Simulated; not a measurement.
# BiCu2S2, PBE: a self-consistent calculation at fixed positions

Program: an electronic-structure code (development build), plane waves with its own PAW datasets. The cell is a known structure type with other elements put in, at an estimated volume. It was generated, and needn't be a real material.

## Input

Lengths are in Å, energies in eV and positions fractional. Keys for the starting density, mixing and convergence are left out.

```yaml
crystal:
  lattice:
    - [0.0, 3.868462, 0.0]
    - [3.868462, 0.0, 0.0]
    - [1.934231, 1.934231, -6.851359]
  atoms:
    - { symbol: Bi, position: [0.0, 0.0, 0.0] }
    - { symbol: Cu, position: [0.75, 0.25, 0.5] }
    - { symbol: Cu, position: [0.25, 0.75, 0.5] }
    - { symbol: S, position: [0.36, 0.36, 0.28] }
    - { symbol: S, position: [0.64, 0.64, 0.72] }
kpoints:
  mp_grid: { grid: [5, 5, 3], shift: [0.0, 0.0, 0.5] }
magnetization:
  spin_polarized: false
scf:
  occupations: { method: fermi_dirac, width: 0.0437 }
  lower_state_search: "off"
hamiltonian:
  pseudopotentials: { kind: paw }
  xc: pbe
basis:
  ecutwfc: 420
```

## Result

- Free energy: -27450.8648 eV per cell, -5490.1730 eV per atom (its zero depends on the PAW datasets)
- Energy extrapolated to zero smearing: -27450.8557 eV per cell
- Valence electrons: 65
- k-points at the start of the run: 24
- Spin: not polarised

Electrons near each atom are the smooth valence density's integral over a sphere (radii in Å: Bi 1.40, Cu 1.40, S 1.32). The spheres may overlap, only waves up to 11 Å⁻¹ are summed, and the values aren't ionic charges.

| Atom | Electrons |
|---|---|
| Bi 1 | 12.51 |
| Cu 2 | 18.52 |
| Cu 3 | 18.52 |
| S 4 | 5.28 |
| S 5 | 5.28 |

Long-wave Fourier components of the smooth valence density, as its integral over the cell times exp(-iG·r), in electrons:

| h k l | d, Å | Re | Im |
|---|---|---|---|
| 0 0 1 | 6.851 | -24.8 | 0.00 |
| 0 1 0 | 3.723 | 4.98 | 0.00 |
| 0 1 1 | 3.723 | 4.98 | 0.00 |
| 1 0 0 | 3.723 | 4.98 | 0.00 |
| 1 0 1 | 3.723 | 4.98 | 0.00 |
| 0 0 2 | 3.426 | 33.7 | 0.00 |
| 0 1 2 | 2.952 | 12.1 | 0.00 |
| 0 1 -1 | 2.952 | 12.1 | 0.00 |
| 1 0 2 | 2.952 | 12.1 | 0.00 |
| 1 0 -1 | 2.952 | 12.1 | 0.00 |
| 1 1 1 | 2.735 | -16.5 | 0.00 |
| 1 -1 0 | 2.735 | -16.5 | 0.00 |
| 1 1 0 | 2.540 | 32.5 | 0.00 |
| 1 1 2 | 2.540 | 32.5 | 0.00 |

This state isn't known to be the ground state.
